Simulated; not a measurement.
# NiI2, PBE: a self-consistent calculation at fixed positions

Program: an electronic-structure code (development build), plane waves with its own PAW datasets. The cell is a known structure type with other elements put in, then strained and with its atoms displaced. It was generated, and needn't be a real material.

## Input

Lengths are in Å, energies in eV and positions fractional. Keys for the starting density, mixing and convergence are left out.

```yaml
crystal:
  lattice:
    - [1.98001, 3.459431, 0.035261]
    - [-2.052157, 3.501085, -0.037071]
    - [0.121466, -0.001754, 6.571624]
  atoms:
    - { symbol: Ni, position: [0.997317, 0.986993, 0.997309] }
    - { symbol: I, position: [0.331802, 0.337016, 0.241503] }
    - { symbol: I, position: [0.658495, 0.679491, 0.756195] }
kpoints:
  mp_grid: { grid: [5, 5, 3], shift: [0.0, 0.5, 0.0] }
magnetization:
  spin_polarized: false
scf:
  occupations: { method: cold, width: 0.0536 }
  lower_state_search: "off"
hamiltonian:
  pseudopotentials: { kind: paw }
  xc: pbe
basis:
  ecutwfc: 420
```

## Result

- Free energy: -20865.3946 eV per cell, -6955.1315 eV per atom (its zero depends on the PAW datasets)
- Energy extrapolated to zero smearing: -20865.3953 eV per cell
- Valence electrons: 52
- k-points at the start of the run: 38
- Spin: not polarised

Electrons near each atom are the smooth valence density's integral over a sphere (radii in Å: Ni 1.38, I 1.40). The spheres may overlap, only waves up to 11 Å⁻¹ are summed, and the values aren't ionic charges.

| Atom | Electrons |
|---|---|
| Ni 1 | 17.17 |
| I 2 | 15.01 |
| I 3 | 15.03 |

Long-wave Fourier components of the smooth valence density, as its integral over the cell times exp(-iG·r), in electrons:

| h k l | d, Å | Re | Im |
|---|---|---|---|
| 0 0 1 | 6.568 | 18.2 | 0.29 |
| 0 1 0 | 3.519 | 3.65 | 1.74 |
| 1 1 0 | 3.480 | 2.90 | 1.67 |
| 1 0 0 | 3.456 | 2.73 | -0.11 |
| 0 0 2 | 3.284 | -7.47 | 0.17 |
| 0 1 -1 | 3.144 | 31.7 | -0.16 |
| 1 0 1 | 3.099 | -4.44 | -0.22 |
| 1 1 1 | 3.075 | 30.9 | 1.34 |
| 1 1 -1 | 3.075 | -4.54 | 1.65 |
| 0 1 1 | 3.062 | -4.86 | 2.19 |
| 1 0 -1 | 3.020 | 30.4 | 0.39 |
| 0 1 -2 | 2.440 | 21.2 | -0.01 |
| 1 0 2 | 2.419 | 19.1 | 0.93 |
| 1 1 2 | 2.388 | 21.2 | 1.53 |

This state isn't known to be the ground state.
